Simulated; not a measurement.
# Gd2CuO4, BLYP: a self-consistent calculation at fixed positions

Program: an electronic-structure code (development build), plane waves with its own PAW datasets. The cell is strained, with displaced atoms. It was generated, and needn't be a real material.

## Input

Lengths are in Å, energies in eV and positions fractional. Keys for the starting density, mixing and convergence are left out.

```yaml
crystal:
  lattice:
    - [-0.06484, 3.74444, -0.143343]
    - [4.00957, -0.06484, -0.184318]
    - [2.251922, 2.05721, -6.103153]
  atoms:
    - { symbol: Gd, position: [0.344849, 0.342908, 0.298318] }
    - { symbol: Gd, position: [0.659967, 0.63202, 0.70735] }
    - { symbol: Cu, position: [0.978316, 0.001108, 0.006608] }
    - { symbol: O, position: [0.753883, 0.265651, 0.484017] }
    - { symbol: O, position: [0.229572, 0.737451, 0.509644] }
    - { symbol: O, position: [0.491647, 0.989496, 0.003927] }
    - { symbol: O, position: [0.978202, 0.499177, 0.993053] }
kpoints:
  mp_grid: { grid: [5, 5, 3], shift: [0.5, 0.5, 0.5] }
magnetization:
  spin_polarized: false
scf:
  occupations: { method: fermi_dirac, width: 0.019 }
  lower_state_search: "off"
hamiltonian:
  pseudopotentials: { kind: paw }
  xc: blyp
basis:
  ecutwfc: 420
```

## Result

- Free energy: -27612.2513 eV per cell, -3944.6073 eV per atom (its zero depends on the PAW datasets)
- Energy extrapolated to zero smearing: -27612.2358 eV per cell
- Valence electrons: 79
- k-points at the start of the run: 38
- Spin: not polarised

Electrons near each atom are the smooth valence density's integral over a sphere (radii in Å: Gd 1.40, Cu 1.40, O 0.95). The spheres may overlap, only waves up to 11 Å⁻¹ are summed, and the values aren't ionic charges.

| Atom | Electrons |
|---|---|
| Gd 1 | 16.01 |
| Gd 2 | 15.99 |
| Cu 3 | 19.28 |
| O 4 | 5.73 |
| O 5 | 5.75 |
| O 6 | 5.71 |
| O 7 | 5.67 |

Long-wave Fourier components of the smooth valence density, as its integral over the cell times exp(-iG·r), in electrons:

| h k l | d, Å | Re | Im |
|---|---|---|---|
| 0 0 1 | 5.907 | 8.88 | -0.70 |
| 0 1 1 | 3.898 | 1.25 | -1.71 |
| 0 1 0 | 3.679 | -0.27 | -0.97 |
| 1 0 1 | 3.643 | -0.22 | 2.75 |
| 1 0 0 | 3.485 | 2.99 | 2.74 |
| 0 0 2 | 2.953 | 14.7 | -0.04 |
| 0 1 2 | 2.947 | 34.6 | -0.77 |
| 1 0 2 | 2.821 | 31.4 | 0.71 |
| 1 -1 0 | 2.782 | 16.1 | -0.89 |
| 0 1 -1 | 2.680 | 32.7 | 2.67 |
| 1 1 1 | 2.677 | 16.0 | 0.38 |
| 1 0 -1 | 2.611 | 29.7 | 2.48 |
| 1 1 2 | 2.555 | 9.20 | -0.03 |
| 1 -1 -1 | 2.525 | 6.79 | 2.87 |

A later search on this cell and these settings reached a state 1.3 meV per atom lower, so the state above isn't the ground state.
